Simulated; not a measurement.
# Os2O2Cr, a composed functional: a self-consistent calculation at fixed positions

Program: an electronic-structure code (development build), plane waves with its own PAW datasets. The cell is a known structure type with other elements put in, at an estimated volume. It was generated, and needn't be a real material.

## Input

Lengths are in Å, energies in eV and positions fractional. Keys for the starting density, mixing and convergence are left out.

```yaml
crystal:
  lattice:
    - [2.76098145, 0.0, 0.0]
    - [-1.38049123, 2.39108295, 0.0]
    - [-1.38049123, 0.79702798, 7.60661859]
  atoms:
    - { symbol: Os, position: [0.2137, 0.7863, 0.6411], spin: 2.0 }
    - { symbol: Os, position: [0.7863, 0.2137, 0.3589], spin: 2.0 }
    - { symbol: O, position: [0.3762, 0.6238, 0.1286] }
    - { symbol: O, position: [0.6238, 0.3762, 0.8714] }
    - { symbol: Cr, position: [0.0, 0.0, 0.0], spin: 3.0 }
kpoints:
  mp_grid: { grid: [5, 5, 1], shift: [0, 0, 0] }
magnetization:
  spin_polarized: true
scf:
  occupations: { method: methfessel_paxton, width: 0.0283 }
hamiltonian:
  pseudopotentials: { kind: paw }
  xc: { preset: r2scan0, exx: 0.145 }
basis:
  ecutwfc: 500
```

## Result

The hybrid ran on the mesh above. Its free energy and density were then corrected to a 7×7×3 mesh, by adding the change that an r2SCAN run showed between the two meshes.

- Free energy: -27305.6074 eV per cell, -5461.1215 eV per atom (its zero depends on the PAW datasets)
- Valence electrons: 58
- Spin: collinear
- Total spin moment of the cell: about 3.3 μB

Electrons near each atom are the smooth valence density's integral over a sphere (radii in Å: Os 1.40, O 0.95, Cr 1.40). The spheres may overlap, only waves up to 11 Å⁻¹ are summed, and the values aren't ionic charges. The spin moments are the program's own, from other spheres that don't overlap.

| Atom | Electrons | Spin moment, μB |
|---|---|---|
| Os 1 | 15.01 | 0.17 |
| Os 2 | 15.01 | 0.17 |
| O 3 | 5.98 | 0.06 |
| O 4 | 5.98 | 0.06 |
| Cr 5 | 15.47 | 2.33 |

Long-wave Fourier components of the smooth valence density, as its integral over the cell times exp(-iG·r), in electrons:

| h k l | d, Å | Re | Im |
|---|---|---|---|
| 0 0 1 | 7.607 | 2.38 | 0.00 |
| 0 0 2 | 3.803 | 6.01 | 0.00 |
| 0 0 3 | 2.535 | 15.8 | 0.00 |
| 1 0 0 | 2.378 | 5.67 | 0.00 |
| 1 -1 -1 | 2.378 | 5.68 | 0.00 |
| 0 1 0 | 2.378 | 5.68 | 0.00 |
| 0 1 1 | 2.340 | -3.93 | 0.00 |
| 1 0 -1 | 2.340 | -3.93 | 0.00 |
| 1 -1 0 | 2.340 | -3.95 | 0.00 |
| 0 1 -1 | 2.205 | 7.69 | 0.00 |
| 1 0 1 | 2.205 | 7.67 | 0.00 |
| 1 -1 -2 | 2.205 | 7.69 | 0.00 |
| 0 1 2 | 2.118 | 22.1 | 0.00 |
| 1 0 -2 | 2.118 | 22.1 | 0.00 |

This state isn't known to be the ground state. A hybrid can settle in a wrong state on a partly filled d or f shell, so these values are doubtful.
